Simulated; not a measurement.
# S2CuCr, ωPBEh: a self-consistent calculation at fixed positions

Program: an electronic-structure code (development build), plane waves with its own PAW datasets. The cell is strained, with displaced atoms. It was generated, and needn't be a real material.

## Input

Lengths are in Å, energies in eV and positions fractional. Keys for the starting density, mixing and convergence are left out.

```yaml
crystal:
  lattice:
    - [1.821714, 3.020932, 0.00563]
    - [-1.678621, 2.938316, 0.062219]
    - [-0.148925, -1.916341, 6.174617]
  atoms:
    - { symbol: S, position: [0.716849, 0.723123, 0.222734], spin: 0.0 }
    - { symbol: S, position: [0.277006, 0.267019, 0.781681], spin: 0.0 }
    - { symbol: Cu, position: [0.888922, 0.853904, 0.55546], spin: 1.0 }
    - { symbol: Cr, position: [0.011571, 0.975781, 0.001961], spin: 3.0 }
kpoints:
  mp_grid: { grid: [4, 4, 2], shift: [0, 0, 0] }
magnetization:
  spin_polarized: true
scf:
  occupations: { method: methfessel_paxton, width: 0.0604 }
hamiltonian:
  pseudopotentials: { kind: paw }
  xc: wpbeh
basis:
  ecutwfc: 420
```

## Result

The hybrid ran on the mesh above. Its free energy and density were then corrected to a 6×6×3 mesh, by adding the change that a PBE run showed between the two meshes.

- Free energy: -11811.2825 eV per cell, -2952.8206 eV per atom (its zero depends on the PAW datasets)
- Valence electrons: 45
- k-points at the start of the run: 20
- Spin: collinear
- Total spin moment of the cell: about 3.0 μB

Electrons near each atom are the smooth valence density's integral over a sphere (radii in Å: S 1.32, Cu 1.40, Cr 1.40). The spheres may overlap, only waves up to 11 Å⁻¹ are summed, and the values aren't ionic charges. The spin moments are the program's own, from other spheres that don't overlap.

| Atom | Electrons | Spin moment, μB |
|---|---|---|
| S 1 | 5.60 | -0.08 |
| S 2 | 5.58 | -0.04 |
| Cu 3 | 18.77 | 0.00 |
| Cr 4 | 13.36 | 2.80 |

Long-wave Fourier components of the smooth valence density, as the integral over the cell of the density times exp(-iG·r), in electrons:

| h k l | d, Å | Re | Im |
|---|---|---|---|
| 0 0 1 | 6.194 | -2.34 | 5.80 |
| 0 0 2 | 3.097 | 15.7 | -9.59 |
| 1 0 0 | 3.030 | 19.6 | 8.72 |
| 1 0 -1 | 2.938 | -3.20 | -13.3 |
| 0 1 0 | 2.935 | 17.2 | 12.9 |
| 1 1 -1 | 2.928 | 15.4 | -12.4 |
| 1 1 0 | 2.854 | 3.76 | 14.8 |
| 0 1 -1 | 2.782 | -0.07 | -12.2 |
| 1 0 1 | 2.547 | -0.93 | -5.30 |
| 0 1 1 | 2.538 | 0.37 | -6.05 |
| 1 1 -2 | 2.479 | 2.57 | 10.9 |
| 1 0 -2 | 2.391 | 9.51 | 12.4 |
| 1 1 1 | 2.351 | 2.38 | -11.8 |
| 0 1 -2 | 2.268 | 6.16 | 13.8 |

This state isn't known to be the ground state. The atoms' spin moments are those before the correction to the finer mesh. A hybrid can settle in a wrong state on a partly filled d or f shell, so these values are doubtful.
